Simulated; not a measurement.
# Mn4Tb2, PBE: a self-consistent calculation at fixed positions

Program: an electronic-structure code (development build), plane waves with its own PAW datasets. The cell is a known structure type with other elements put in, then strained and with its atoms displaced. It was generated, and needn't be a real material.

## Input

Lengths are in Å, energies in eV and positions fractional. Keys for the starting density, mixing and convergence are left out.

```yaml
crystal:
  lattice:
    - [0.292247, 3.548691, 3.573456]
    - [3.692932, 0.074559, 3.791143]
    - [3.69544, 3.768886, 0.072051]
  atoms:
    - { symbol: Mn, position: [0.662625, 0.689085, 0.570785] }
    - { symbol: Mn, position: [0.115507, 0.647536, 0.62576] }
    - { symbol: Mn, position: [0.663055, 0.665029, 0.075605] }
    - { symbol: Mn, position: [0.599647, 0.107525, 0.637054] }
    - { symbol: Tb, position: [0.043566, 0.995286, 0.971976] }
    - { symbol: Tb, position: [0.287636, 0.239751, 0.25] }
kpoints:
  mp_grid: { grid: [5, 4, 4], shift: [0.5, 0.0, 0.0] }
magnetization:
  spin_polarized: false
scf:
  occupations: { method: fermi_dirac }
  lower_state_search: "off"
hamiltonian:
  pseudopotentials: { kind: paw }
  xc: pbe
basis:
  ecutwfc: 420
```

## Result

- Free energy: -35471.1245 eV per cell, -5911.8541 eV per atom (its zero depends on the PAW datasets)
- Energy extrapolated to zero smearing: -35470.4093 eV per cell
- Valence electrons: 98
- k-points at the start of the run: 42
- Spin: not polarised

Electrons near each atom are the smooth valence density's integral over a sphere (radii in Å: Mn 1.40, Tb 1.40). The spheres may overlap, only waves up to 11 Å⁻¹ are summed, and the values aren't ionic charges.

| Atom | Electrons |
|---|---|
| Mn 1 | 14.95 |
| Mn 2 | 14.96 |
| Mn 3 | 14.89 |
| Mn 4 | 15.01 |
| Tb 5 | 17.26 |
| Tb 6 | 17.17 |

Long-wave Fourier components of the smooth valence density, as its integral over the cell times exp(-iG·r), in electrons:

| h k l | d, Å | Re | Im |
|---|---|---|---|
| 1 1 1 | 4.330 | 1.42 | -6.19 |
| 0 0 1 | 4.212 | -2.65 | 5.88 |
| 0 1 0 | 4.206 | 6.76 | 10.2 |
| 1 0 0 | 3.879 | -3.10 | 2.27 |
| 1 1 0 | 3.635 | -14.8 | 2.27 |
| 1 0 1 | 3.610 | 1.03 | 1.87 |
| 0 1 1 | 3.530 | -3.71 | 1.95 |
| 1 2 1 | 2.644 | 22.4 | -4.37 |
| 1 1 2 | 2.638 | 20.6 | -2.05 |
| 0 1 -1 | 2.621 | 19.6 | -5.25 |
| 2 1 1 | 2.505 | 18.3 | -2.94 |
| 1 0 -1 | 2.433 | 17.7 | -5.14 |
| 1 -1 0 | 2.423 | 18.4 | -6.33 |
| 1 2 0 | 2.247 | 22.2 | 8.29 |

This state isn't known to be the ground state.
